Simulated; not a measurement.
# Mg4Se3, r2SCAN: a self-consistent calculation at fixed positions

Program: an electronic-structure code (development build), plane waves with its own PAW datasets. The cell is a known structure type with other elements put in, at an estimated volume. It was generated, and needn't be a real material.

## Input

Lengths are in Å, energies in eV and positions fractional. Keys for the starting density, mixing and convergence are left out.

```yaml
crystal:
  lattice:
    - [1.865873, 3.231782, 0.0]
    - [-1.865873, 3.231782, 0.0]
    - [0.0, -2.154522, 11.746756]
  atoms:
    - { symbol: Mg, position: [0.142, 0.142, 0.426] }
    - { symbol: Mg, position: [0.858, 0.858, 0.574] }
    - { symbol: Mg, position: [0.287, 0.287, 0.861] }
    - { symbol: Mg, position: [0.713, 0.713, 0.139] }
    - { symbol: Se, position: [0.0, 0.0, 0.0] }
    - { symbol: Se, position: [0.426, 0.426, 0.278] }
    - { symbol: Se, position: [0.574, 0.574, 0.722] }
kpoints:
  mp_grid: { grid: [6, 6, 2], shift: [0.0, 0.0, 0.5] }
magnetization:
  spin_polarized: false
scf:
  occupations: { method: fermi_dirac }
  lower_state_search: "off"
hamiltonian:
  pseudopotentials: { kind: paw }
  xc: r2scan
basis:
  ecutwfc: 500
```

## Result

- Free energy: -24147.1446 eV per cell, -3449.5921 eV per atom (its zero depends on the PAW datasets)
- Energy extrapolated to zero smearing: -24147.1355 eV per cell
- Valence electrons: 88
- k-points at the start of the run: 21
- Spin: not polarised

Electrons near each atom are the smooth valence density's integral over a sphere (radii in Å: Mg 1.40, Se 1.40). The spheres may overlap, only waves up to 11 Å⁻¹ are summed, and the values aren't ionic charges.

| Atom | Electrons |
|---|---|
| Mg 1 | 8.94 |
| Mg 2 | 8.94 |
| Mg 3 | 8.92 |
| Mg 4 | 8.92 |
| Se 5 | 15.29 |
| Se 6 | 15.23 |
| Se 7 | 15.23 |

Long-wave Fourier components of the smooth valence density, as its integral over the cell times exp(-iG·r), in electrons:

| h k l | d, Å | Re | Im |
|---|---|---|---|
| 0 0 1 | 11.747 | 5.25 | 0.00 |
| 0 0 2 | 5.873 | -5.15 | 0.00 |
| 0 0 3 | 3.916 | 9.14 | 0.00 |
| 1 1 -1 | 3.218 | -3.22 | 0.00 |
| 0 1 0 | 3.218 | -3.22 | 0.00 |
| 1 0 0 | 3.218 | -3.22 | 0.00 |
| 1 1 0 | 3.179 | 8.97 | 0.00 |
| 0 1 -1 | 3.179 | 8.97 | 0.00 |
| 1 0 -1 | 3.179 | 8.97 | 0.00 |
| 1 1 -2 | 3.034 | 0.32 | 0.00 |
| 0 1 1 | 3.034 | 0.32 | 0.00 |
| 1 0 1 | 3.034 | 0.32 | 0.00 |
| 1 1 1 | 2.938 | 9.37 | 0.00 |
| 0 1 -2 | 2.938 | 9.37 | 0.00 |

This state isn't known to be the ground state.
